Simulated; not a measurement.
# CrRb2F6, a composed functional +U: a self-consistent calculation at fixed positions

Program: an electronic-structure code (development build), plane waves with its own PAW datasets. The cell is a slab in vacuum. It was generated, and needn't be a real material.

## Input

Lengths are in Å, energies in eV and positions fractional. Keys for the starting density, mixing and convergence are left out.

```yaml
crystal:
  lattice:
    - [6.058618, 0.0, 0.0]
    - [3.155334, 5.246965, 0.0]
    - [0.0, 0.0, 19.40132692]
  atoms:
    - { symbol: Cr, position: [0.180808, 0.149997, 0.50435806] }
    - { symbol: Rb, position: [0.478293, 0.475633, 0.56188564] }
    - { symbol: Rb, position: [0.832753, 0.825128, 0.43811436] }
    - { symbol: F, position: [0.448568, 0.999205, 0.55634776] }
    - { symbol: F, position: [0.304889, 0.28856, 0.45439435] }
    - { symbol: F, position: [0.898238, 0.293803, 0.45203292] }
    - { symbol: F, position: [0.040615, 0.004127, 0.55967191] }
    - { symbol: F, position: [0.045475, 0.407193, 0.55869406] }
    - { symbol: F, position: [0.307059, 0.886809, 0.44670947] }
kpoints:
  mp_grid: { grid: [4, 4, 1], shift: [0.5, 0.0, 0.0] }
magnetization:
  spin_polarized: true
scf:
  occupations: { method: cold, width: 0.0405 }
hamiltonian:
  pseudopotentials: { kind: paw }
  xc: { exchange: { rpw86: 0.83, b88: 0.17 }, correlation: pbe }
  hubbard:
    projectors: all-electron-ortho-atomic
    sites: [{ species: Cr, l: d, u_eff: 1.91 }]
efield:
  axis: 3
  dipole_correction: true
basis:
  ecutwfc: 420
```

## Result

- Free energy: -14889.2470 eV per cell, -1654.3608 eV per atom (its zero depends on the PAW datasets)
- Energy extrapolated to zero smearing: -14889.2470 eV per cell
- Valence electrons: 74
- k-points at the start of the run: 8
- Spin: collinear
- Total spin moment of the cell: about 2.0 μB

Electrons near each atom are the smooth valence density's integral over a sphere (radii in Å: Cr 1.40, Rb 1.40, F 0.96). The spheres may overlap, only waves up to 11 Å⁻¹ are summed, and the values aren't ionic charges. The spin moments are the program's own, from other spheres that don't overlap.

| Atom | Electrons | Spin moment, μB |
|---|---|---|
| Cr 1 | 16.58 | 1.45 |
| Rb 2 | 7.44 | 0.00 |
| Rb 3 | 7.43 | 0.00 |
| F 4 | 6.77 | 0.02 |
| F 5 | 6.80 | 0.04 |
| F 6 | 6.74 | 0.01 |
| F 7 | 6.72 | 0.01 |
| F 8 | 6.78 | 0.02 |
| F 9 | 6.75 | 0.01 |

Eigenvalues of the Hubbard occupation matrices (spin up; spin down):

- Cr 1 3d: 0.27 0.33 0.34 0.97 0.97; 0.17 0.18 0.22 0.30 0.31

Long-wave Fourier components of the smooth valence density, as the integral over the cell of the density times exp(-iG·r), in electrons:

| h k l | d, Å | Re | Im |
|---|---|---|---|
| 0 0 1 | 19.401 | -69.5 | 1.56 |
| 0 0 2 | 9.701 | 57.1 | -2.64 |
| 0 0 3 | 6.467 | -39.4 | 2.91 |
| 1 1 0 | 5.301 | -9.92 | -17.4 |
| 0 1 0 | 5.247 | 12.7 | -16.7 |
| 1 0 0 | 5.192 | 8.87 | -19.7 |
| 1 1 1 | 5.114 | 10.6 | 18.5 |
| 1 1 -1 | 5.114 | 8.83 | 15.4 |
| 0 1 1 | 5.065 | -10.3 | 15.2 |
| 0 1 -1 | 5.065 | -14.1 | 17.7 |
| 1 0 1 | 5.016 | -6.45 | 18.0 |
| 1 0 -1 | 5.016 | -10.7 | 20.4 |
| 0 0 4 | 4.850 | 20.0 | -2.28 |
| 1 1 2 | 4.652 | -10.5 | -18.3 |

This state isn't known to be the ground state.
